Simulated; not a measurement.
# Co4Ge4Ce2, a composed functional +U: a self-consistent calculation at fixed positions

Program: an electronic-structure code (development build), plane waves with its own PAW datasets. The cell is a known structure type with other elements put in, at an estimated volume. It was generated, and needn't be a real material.

## Input

Lengths are in Å, energies in eV and positions fractional. Keys for the starting density, mixing and convergence are left out.

```yaml
crystal:
  lattice:
    - [4.173951, 0.0, 0.0]
    - [0.0, 4.173951, 0.0]
    - [0.0, 0.0, 9.932822]
  atoms:
    - { symbol: Co, position: [0.0, 0.0, 0.0] }
    - { symbol: Co, position: [0.5, 0.5, 0.0] }
    - { symbol: Ge, position: [0.0, 0.5, 0.86] }
    - { symbol: Ge, position: [0.5, 0.0, 0.14] }
    - { symbol: Ce, position: [0.0, 0.5, 0.26] }
    - { symbol: Ce, position: [0.5, 0.0, 0.74] }
    - { symbol: Ge, position: [0.0, 0.0, 0.5] }
    - { symbol: Ge, position: [0.5, 0.5, 0.5] }
    - { symbol: Co, position: [0.0, 0.5, 0.63] }
    - { symbol: Co, position: [0.5, 0.0, 0.37] }
kpoints:
  mp_grid: { grid: [4, 4, 2], shift: [0.0, 0.0, 0.0] }
magnetization:
  spin_polarized: false
scf:
  occupations: { method: fermi_dirac }
hamiltonian:
  pseudopotentials: { kind: paw }
  xc: { exchange: { b88: 0.41, rpbe: 0.59 }, correlation: lda }
  hubbard:
    projectors: atomic
    sites:
      - { species: Ce, l: f, u_eff: 2.43 }
      - { species: Co, l: d, u_eff: 6.9 }
basis:
  ecutwfc: 420
```

## Result

- Free energy: -51297.8869 eV per cell, -5129.7887 eV per atom (its zero depends on the PAW datasets)
- Energy extrapolated to zero smearing: -51297.6850 eV per cell
- Valence electrons: 148
- k-points at the start of the run: 12
- Spin: not polarised

Electrons near each atom are the smooth valence density's integral over a sphere (radii in Å: Co 1.39, Ge 1.40, Ce 1.40). The spheres may overlap, only waves up to 11 Å⁻¹ are summed, and the values aren't ionic charges.

| Atom | Electrons |
|---|---|
| Co 1 | 16.80 |
| Co 2 | 16.80 |
| Ge 3 | 13.24 |
| Ge 4 | 13.24 |
| Ce 5 | 9.31 |
| Ce 6 | 9.31 |
| Ge 7 | 13.22 |
| Ge 8 | 13.22 |
| Co 9 | 17.21 |
| Co 10 | 17.21 |

Eigenvalues of the Hubbard occupation matrices (for one spin):

- Co 1 3d: 0.55 0.91 0.91 0.91 0.95
- Co 2 3d: 0.55 0.91 0.91 0.91 0.95
- Ce 5 4f: 0.02 0.02 0.04 0.04 0.05 0.05 0.35
- Ce 6 4f: 0.02 0.02 0.04 0.04 0.05 0.05 0.35
- Co 9 3d: 0.76 0.86 0.90 0.90 0.93
- Co 10 3d: 0.76 0.86 0.90 0.90 0.93

Long-wave Fourier components of the smooth valence density, as the integral over the cell of the density times exp(-iG·r), in electrons:

| h k l | d, Å | Re | Im |
|---|---|---|---|
| 0 0 1 | 9.933 | -0.67 | 0.00 |
| 0 0 2 | 4.966 | 31.7 | 0.00 |
| 0 1 1 | 3.848 | 0.00 | -24.8 |
| 0 1 -1 | 3.848 | 0.00 | 24.8 |
| 1 0 1 | 3.848 | 0.00 | 24.8 |
| 1 0 -1 | 3.848 | 0.00 | -24.8 |
| 0 0 3 | 3.311 | 11.1 | 0.00 |
| 0 1 2 | 3.195 | 0.00 | 5.38 |
| 0 1 -2 | 3.195 | 0.00 | -5.38 |
| 1 0 2 | 3.195 | 0.00 | -5.38 |
| 1 0 -2 | 3.195 | 0.00 | 5.38 |
| 1 1 0 | 2.951 | -8.84 | 0.00 |
| 1 -1 0 | 2.951 | -8.84 | 0.00 |
| 1 1 1 | 2.829 | 11.5 | 0.00 |

This state isn't known to be the ground state. Spin polarisation was switched off, and a magnetic state may lie much lower.
